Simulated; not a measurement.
# Mg2C2O6Fe, r2SCAN: a self-consistent calculation at fixed positions

Program: an electronic-structure code (development build), plane waves with its own PAW datasets. The cell is a crystal's, with a point defect. It was generated, and needn't be a real material.

## Input

Lengths are in Å, energies in eV and positions fractional. Keys for the starting density, mixing and convergence are left out.

```yaml
crystal:
  lattice:
    - [4.883386, -0.00027, 0.000227]
    - [-2.441927, 4.228863, 0.001033]
    - [-2.441526, 1.411142, 5.274356]
  atoms:
    - { symbol: Mg, position: [0.936787, 0.971448, 0.995237] }
    - { symbol: Mg, position: [0.517143, 0.526877, 0.492501] }
    - { symbol: C, position: [0.301693, 0.756996, 0.753775] }
    - { symbol: C, position: [0.748747, 0.25883, 0.207967] }
    - { symbol: O, position: [0.535902, 0.723948, 0.760854] }
    - { symbol: O, position: [0.232989, 0.048187, 0.732302] }
    - { symbol: O, position: [0.973511, 0.473578, 0.748828] }
    - { symbol: O, position: [0.438595, 0.257463, 0.247637] }
    - { symbol: O, position: [0.75503, 0.965887, 0.244703] }
    - { symbol: O, position: [0.067245, 0.55211, 0.242056] }
    - { symbol: Fe, position: [0.747483, 0.09532, 0.570851] }
kpoints:
  mp_grid: { grid: [5, 5, 4], shift: [0.5, 0.5, 0.5] }
magnetization:
  spin_polarized: false
scf:
  occupations: { method: fermi_dirac }
  lower_state_search: "off"
hamiltonian:
  pseudopotentials: { kind: paw }
  xc: r2scan
basis:
  ecutwfc: 500
```

## Result

- Free energy: -12247.2170 eV per cell, -1113.3834 eV per atom (its zero depends on the PAW datasets)
- Energy extrapolated to zero smearing: -12247.1209 eV per cell
- Valence electrons: 80
- k-points at the start of the run: 50
- Spin: not polarised

Electrons near each atom are the smooth valence density's integral over a sphere (radii in Å: Mg 1.40, C 1.06, O 0.95, Fe 1.40). The spheres may overlap, only waves up to 11 Å⁻¹ are summed, and the values aren't ionic charges.

| Atom | Electrons |
|---|---|
| Mg 1 | 9.45 |
| Mg 2 | 9.32 |
| C 3 | 4.96 |
| C 4 | 4.44 |
| O 5 | 6.23 |
| O 6 | 5.66 |
| O 7 | 5.76 |
| O 8 | 5.65 |
| O 9 | 5.90 |
| O 10 | 5.72 |
| Fe 11 | 16.73 |

Long-wave Fourier components of the smooth valence density, as its integral over the cell times exp(-iG·r), in electrons:

| h k l | d, Å | Re | Im |
|---|---|---|---|
| 0 0 1 | 5.274 | -11.6 | 5.87 |
| 1 -1 -1 | 4.086 | 10.4 | -4.67 |
| 1 0 0 | 4.086 | -0.85 | 15.2 |
| 0 1 0 | 4.085 | 9.73 | -4.51 |
| 0 1 1 | 3.730 | -1.68 | 11.0 |
| 1 -1 0 | 3.729 | 0.09 | 13.7 |
| 1 0 -1 | 3.729 | 11.4 | -8.39 |
| 1 0 1 | 2.889 | 15.4 | -6.94 |
| 1 -1 -2 | 2.889 | 9.82 | -0.75 |
| 0 1 -1 | 2.888 | 9.83 | 1.88 |
| 0 0 2 | 2.637 | -7.30 | -9.21 |
| 0 1 2 | 2.534 | 0.01 | -9.47 |
| 1 -1 1 | 2.534 | 1.00 | -8.16 |
| 1 0 -2 | 2.533 | -8.39 | 12.2 |

This state isn't known to be the ground state.
